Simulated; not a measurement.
# CsHgF3, a composed functional: a self-consistent calculation at fixed positions

Program: an electronic-structure code (development build), plane waves with its own PAW datasets. The cell is disordered. It was generated, and needn't be a real material.

## Input

Lengths are in Å, energies in eV and positions fractional. Keys for the starting density, mixing and convergence are left out.

```yaml
crystal:
  lattice:
    - [4.174428, -0.268299, -0.203449]
    - [-0.172907, 4.934112, -0.193634]
    - [-0.074446, -0.043449, 5.096219]
  atoms:
    - { symbol: Cs, position: [0.409312, 0.208933, 0.636194] }
    - { symbol: Hg, position: [0.141092, 0.772976, 0.10143] }
    - { symbol: F, position: [0.623842, 0.726062, 0.945938] }
    - { symbol: F, position: [0.937162, 0.581181, 0.452286] }
    - { symbol: F, position: [0.67564, 0.792979, 0.296046] }
kpoints:
  mp_grid: { grid: [4, 4, 4], shift: [0.0, 0.0, 0.0] }
magnetization:
  spin_polarized: false
scf:
  occupations: { method: gaussian, width: 0.0334 }
  lower_state_search: "off"
hamiltonian:
  pseudopotentials: { kind: paw }
  xc: { exchange: r2scan, correlation: pbesol }
basis:
  ecutwfc: 500
```

## Result

- Free energy: -21967.9955 eV per cell, -4393.5991 eV per atom (its zero depends on the PAW datasets)
- Energy extrapolated to zero smearing: -21967.9953 eV per cell
- Valence electrons: 50
- k-points at the start of the run: 36
- Spin: not polarised

Electrons near each atom are the smooth valence density's integral over a sphere (radii in Å: Cs 1.40, Hg 1.40, F 0.96). The spheres may overlap, only waves up to 11 Å⁻¹ are summed, and the values aren't ionic charges.

| Atom | Electrons |
|---|---|
| Cs 1 | 6.69 |
| Hg 2 | 18.43 |
| F 3 | 6.75 |
| F 4 | 6.71 |
| F 5 | 6.74 |

Long-wave Fourier components of the smooth valence density, as the integral over the cell of the density times exp(-iG·r), in electrons:

| h k l | d, Å | Re | Im |
|---|---|---|---|
| 0 0 1 | 5.080 | 7.38 | -11.3 |
| 0 1 0 | 4.911 | -1.11 | 26.6 |
| 1 0 0 | 4.159 | 3.98 | -2.09 |
| 0 1 -1 | 3.629 | -11.0 | 15.8 |
| 0 1 1 | 3.440 | 19.7 | 13.7 |
| 1 -1 0 | 3.343 | -2.77 | -10.6 |
| 1 0 -1 | 3.330 | 1.04 | 0.94 |
| 1 0 1 | 3.116 | -0.27 | -14.0 |
| 1 1 0 | 3.027 | -5.60 | 3.53 |
| 1 -1 -1 | 2.816 | 1.29 | -3.63 |
| 1 -1 1 | 2.770 | -2.97 | 4.48 |
| 1 1 -1 | 2.700 | 9.69 | 1.28 |
| 0 0 2 | 2.540 | 6.66 | -3.47 |
| 1 1 1 | 2.511 | 14.5 | -1.94 |

This state isn't known to be the ground state.
